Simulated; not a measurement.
# Pt2Cu2As2Se4, PBE: a self-consistent calculation at fixed positions

Program: an electronic-structure code (development build), plane waves with its own PAW datasets. The cell is a known structure type with other elements put in, at an estimated volume. It was generated, and needn't be a real material.

## Input

Lengths are in Å, energies in eV and positions fractional. Keys for the starting density, mixing and convergence are left out.

```yaml
crystal:
  lattice:
    - [-6.019532, 0.0, 0.0]
    - [0.0, 0.0, 3.863527]
    - [0.0, 8.16525, 1.931764]
  atoms:
    - { symbol: Pt, position: [0.75, 0.873, 0.36] }
    - { symbol: Pt, position: [0.25, 0.233, 0.64] }
    - { symbol: Cu, position: [0.751, 0.598, 0.908] }
    - { symbol: Cu, position: [0.251, 0.506, 0.092] }
    - { symbol: As, position: [0.133, 0.822, 0.46] }
    - { symbol: As, position: [0.633, 0.282, 0.54] }
    - { symbol: Se, position: [0.35, 0.634, 0.832] }
    - { symbol: Se, position: [0.85, 0.466, 0.168] }
    - { symbol: Se, position: [0.35, 0.934, 0.232] }
    - { symbol: Se, position: [0.85, 0.166, 0.768] }
kpoints:
  mp_grid: { grid: [3, 5, 3], shift: [0.5, 0.5, 0.5] }
magnetization:
  spin_polarized: false
scf:
  occupations: { method: fermi_dirac }
  lower_state_search: "off"
hamiltonian:
  pseudopotentials: { kind: paw }
  xc: pbe
total_charge: 1
basis:
  ecutwfc: 420
```

## Result

- Free energy: -69900.2279 eV per cell, -6990.0228 eV per atom (its zero depends on the PAW datasets)
- Energy extrapolated to zero smearing: -69900.1534 eV per cell
- Valence electrons: 167
- k-points at the start of the run: 23
- Spin: not polarised

Electrons near each atom are the smooth valence density's integral over a sphere (radii in Å: Pt 1.40, Cu 1.40, As 1.40, Se 1.40). The spheres may overlap, only waves up to 11 Å⁻¹ are summed, and the values aren't ionic charges.

| Atom | Electrons |
|---|---|
| Pt 1 | 17.07 |
| Pt 2 | 17.07 |
| Cu 3 | 18.84 |
| Cu 4 | 18.84 |
| As 5 | 14.26 |
| As 6 | 14.26 |
| Se 7 | 15.16 |
| Se 8 | 15.16 |
| Se 9 | 15.22 |
| Se 10 | 15.22 |

Long-wave Fourier components of the smooth valence density, as its integral over the cell times exp(-iG·r), in electrons:

| h k l | d, Å | Re | Im |
|---|---|---|---|
| 0 0 1 | 8.165 | 0.30 | 0.00 |
| 1 0 1 | 4.845 | -3.32 | -2.13 |
| 1 0 -1 | 4.845 | 3.32 | 2.13 |
| 0 0 2 | 4.083 | -9.14 | 0.00 |
| 0 1 0 | 3.760 | -18.6 | 6.19 |
| 0 1 1 | 3.760 | -18.6 | 6.19 |
| 1 0 2 | 3.379 | -31.8 | -1.52 |
| 1 0 -2 | 3.379 | 31.8 | 1.52 |
| 1 1 0 | 3.189 | 6.77 | -3.57 |
| 1 1 1 | 3.189 | -6.77 | 3.57 |
| 1 -1 0 | 3.189 | -7.43 | -0.40 |
| 1 -1 -1 | 3.189 | 7.43 | 0.40 |
| 0 1 2 | 3.151 | -58.0 | 19.6 |
| 0 1 -1 | 3.151 | -58.0 | 19.6 |

This state isn't known to be the ground state.
